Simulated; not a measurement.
# Si2Ni6, a composed functional: a self-consistent calculation at fixed positions

Program: an electronic-structure code (development build), plane waves with its own PAW datasets. The cell is a known structure type with other elements put in, then strained and with its atoms displaced. It was generated, and needn't be a real material.

## Input

Lengths are in Å, energies in eV and positions fractional. Keys for the starting density, mixing and convergence are left out.

```yaml
crystal:
  lattice:
    - [4.466624, -8.9e-05, -6.7e-05]
    - [-8.9e-05, 4.467011, -0.000339]
    - [-6.7e-05, -0.000339, 4.466699]
  atoms:
    - { symbol: Si, position: [0.966068, 0.980648, 0.003892] }
    - { symbol: Si, position: [0.476912, 0.47124, 0.533094] }
    - { symbol: Ni, position: [0.225288, 0.000803, 0.504421] }
    - { symbol: Ni, position: [0.477457, 0.757494, 0.984555] }
    - { symbol: Ni, position: [0.767498, 0.983055, 0.496367] }
    - { symbol: Ni, position: [0.521462, 0.230037, 0.961378] }
    - { symbol: Ni, position: [0.984559, 0.501564, 0.74127] }
    - { symbol: Ni, position: [0.997133, 0.523765, 0.264556] }
kpoints:
  mp_grid: { grid: [2, 2, 2], shift: [0, 0, 0] }
magnetization:
  spin_polarized: false
scf:
  occupations: { method: fermi_dirac, width: 0.0561 }
hamiltonian:
  pseudopotentials: { kind: paw }
  xc:
    exchange: hjs_pbesol
    correlation: pbesol
    exx: { coeff: 0.179, omega: 0.222 }
basis:
  ecutwfc: 420
```

## Result

The hybrid ran on the mesh above. Its free energy and density were then corrected to a 4×4×4 mesh, by adding the change that a PBEsol run showed between the two meshes.

- Free energy: -36115.1541 eV per cell, -4514.3943 eV per atom (its zero depends on the PAW datasets)
- Valence electrons: 116
- k-points at the start of the run: 8
- Spin: not polarised

Electrons near each atom are the smooth valence density's integral over a sphere (radii in Å: Si 1.40, Ni 1.38). The spheres may overlap, only waves up to 11 Å⁻¹ are summed, and the values aren't ionic charges.

| Atom | Electrons |
|---|---|
| Si 1 | 3.74 |
| Si 2 | 3.71 |
| Ni 3 | 18.26 |
| Ni 4 | 18.13 |
| Ni 5 | 18.29 |
| Ni 6 | 18.21 |
| Ni 7 | 18.24 |
| Ni 8 | 18.11 |

Long-wave Fourier components of the smooth valence density, as its integral over the cell times exp(-iG·r), in electrons:

| h k l | d, Å | Re | Im |
|---|---|---|---|
| 0 1 0 | 4.467 | 2.82 | 4.08 |
| 0 0 1 | 4.467 | -2.78 | 5.86 |
| 1 0 0 | 4.467 | 4.36 | 1.96 |
| 0 1 -1 | 3.159 | -25.2 | -0.85 |
| 1 -1 0 | 3.159 | -26.3 | -3.70 |
| 1 0 -1 | 3.159 | -30.1 | 5.17 |
| 1 1 0 | 3.159 | -22.0 | 1.69 |
| 1 0 1 | 3.158 | -31.3 | -4.88 |
| 0 1 1 | 3.158 | -17.2 | -0.73 |
| 1 -1 1 | 2.579 | -6.79 | -0.05 |
| 1 1 -1 | 2.579 | -0.28 | -0.70 |
| 1 -1 -1 | 2.579 | -10.0 | 2.02 |
| 1 1 1 | 2.579 | 2.77 | -0.25 |
| 0 2 0 | 2.233 | 23.0 | -2.92 |

This state isn't known to be the ground state.
